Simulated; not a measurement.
# AgAsSe2, PBE: a self-consistent calculation at fixed positions

Program: an electronic-structure code (development build), plane waves with its own PAW datasets. The cell matches entry 1509200 of the Crystallography Open Database, at 0.987 times its volume per atom.

## Input

Lengths are in Å, energies in eV and positions fractional. Keys for the starting density, mixing and convergence are left out.

```yaml
crystal:
  lattice:
    - [3.898196, 0.0, 0.0]
    - [-1.949098, 3.375938, 0.0]
    - [-1.949098, 1.125309, 6.762848]
  atoms:
    - { symbol: Ag, position: [0.5, 0.5, 0.5] }
    - { symbol: As, position: [0.0, 0.0, 0.0] }
    - { symbol: Se, position: [0.26, 0.74, 0.78] }
    - { symbol: Se, position: [0.74, 0.26, 0.22] }
kpoints:
  mp_grid: { grid: [5, 5, 3], shift: [0.0, 0.0, 0.0] }
magnetization:
  spin_polarized: false
scf:
  occupations: { method: fermi_dirac }
  lower_state_search: "off"
hamiltonian:
  pseudopotentials: { kind: paw }
  xc: pbe
basis:
  ecutwfc: 420
```

## Result

- Free energy: -23384.9581 eV per cell, -5846.2395 eV per atom (its zero depends on the PAW datasets)
- Energy extrapolated to zero smearing: -23384.9424 eV per cell
- Valence electrons: 66
- k-points at the start of the run: 24
- Spin: not polarised

Electrons near each atom are the smooth valence density's integral over a sphere (radii in Å: Ag 1.40, As 1.40, Se 1.40). The spheres may overlap, only waves up to 11 Å⁻¹ are summed, and the values aren't ionic charges.

| Atom | Electrons |
|---|---|
| Ag 1 | 17.82 |
| As 2 | 13.79 |
| Se 3 | 14.97 |
| Se 4 | 14.97 |

Long-wave Fourier components of the smooth valence density, as its integral over the cell times exp(-iG·r), in electrons:

| h k l | d, Å | Re | Im |
|---|---|---|---|
| 0 0 1 | 6.763 | 1.71 | 0.00 |
| 0 0 2 | 3.381 | 2.62 | 0.00 |
| 0 1 0 | 3.330 | -4.40 | 0.00 |
| 1 -1 -1 | 3.330 | -4.40 | 0.00 |
| 1 0 0 | 3.330 | -4.40 | 0.00 |
| 0 1 1 | 3.203 | 1.12 | 0.00 |
| 1 -1 0 | 3.203 | 1.11 | 0.00 |
| 1 0 -1 | 3.203 | 1.12 | 0.00 |
| 0 1 -1 | 2.810 | 41.7 | 0.00 |
| 1 -1 -2 | 2.810 | 41.7 | 0.00 |
| 1 0 1 | 2.810 | 41.7 | 0.00 |
| 0 1 2 | 2.595 | -8.33 | 0.00 |
| 1 -1 1 | 2.595 | -8.34 | 0.00 |
| 1 0 -2 | 2.595 | -8.33 | 0.00 |

This state isn't known to be the ground state.
